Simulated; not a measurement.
# I6Si2, r2SCAN: a self-consistent calculation at fixed positions

Program: an electronic-structure code (development build), plane waves with its own PAW datasets. The cell is disordered. It was generated, and needn't be a real material.

## Input

Lengths are in Å, energies in eV and positions fractional. Keys for the starting density, mixing and convergence are left out.

```yaml
crystal:
  lattice:
    - [6.99742, -1.466866, -0.95267]
    - [-0.933242, 7.877986, -0.634141]
    - [0.615519, 0.190692, 6.191185]
  atoms:
    - { symbol: I, position: [0.404519, 0.470011, 0.063877] }
    - { symbol: I, position: [0.181729, 0.00732, 0.886216] }
    - { symbol: I, position: [0.195731, 0.613813, 0.597347] }
    - { symbol: I, position: [0.06672, 0.167721, 0.388896] }
    - { symbol: I, position: [0.732015, 0.198483, 0.952026] }
    - { symbol: I, position: [0.671234, 0.51376, 0.578641] }
    - { symbol: Si, position: [0.615892, 0.918071, 0.493069] }
    - { symbol: Si, position: [0.936392, 0.635248, 0.132081] }
kpoints:
  mp_grid: { grid: [3, 3, 3], shift: [0.0, 0.5, 0.5] }
magnetization:
  spin_polarized: false
scf:
  occupations: { method: gaussian, width: 0.1923 }
  lower_state_search: "off"
hamiltonian:
  pseudopotentials: { kind: paw }
  xc: r2scan
basis:
  ecutwfc: 500
```

## Result

- Free energy: -46440.3153 eV per cell, -5805.0394 eV per atom (its zero depends on the PAW datasets)
- Energy extrapolated to zero smearing: -46440.2392 eV per cell
- Valence electrons: 110
- k-points at the start of the run: 14
- Spin: not polarised

Electrons near each atom are the smooth valence density's integral over a sphere (radii in Å: I 1.40, Si 1.40). The spheres may overlap, only waves up to 11 Å⁻¹ are summed, and the values aren't ionic charges.

| Atom | Electrons |
|---|---|
| I 1 | 14.97 |
| I 2 | 14.93 |
| I 3 | 14.93 |
| I 4 | 14.94 |
| I 5 | 14.96 |
| I 6 | 14.95 |
| Si 7 | 2.34 |
| Si 8 | 2.33 |

Long-wave Fourier components of the smooth valence density, as its integral over the cell times exp(-iG·r), in electrons:

| h k l | d, Å | Re | Im |
|---|---|---|---|
| 0 1 0 | 7.558 | -13.6 | -16.5 |
| 1 0 0 | 6.856 | 4.30 | -11.4 |
| 0 0 1 | 6.201 | 1.66 | 12.2 |
| 1 -1 0 | 6.098 | 11.3 | -0.46 |
| 0 1 -1 | 4.986 | 23.5 | -14.4 |
| 1 0 -1 | 4.751 | -12.0 | 1.91 |
| 0 1 1 | 4.623 | 5.60 | -14.4 |
| 1 0 1 | 4.461 | -12.2 | -2.08 |
| 1 1 0 | 4.443 | 33.8 | -8.95 |
| 1 -1 1 | 4.361 | 12.4 | -19.7 |
| 1 -1 -1 | 4.335 | -15.5 | 8.01 |
| 1 -2 0 | 3.848 | -9.57 | 3.12 |
| 0 2 0 | 3.779 | 21.4 | -28.4 |
| 1 1 -1 | 3.768 | 12.6 | 6.22 |

This state isn't known to be the ground state.
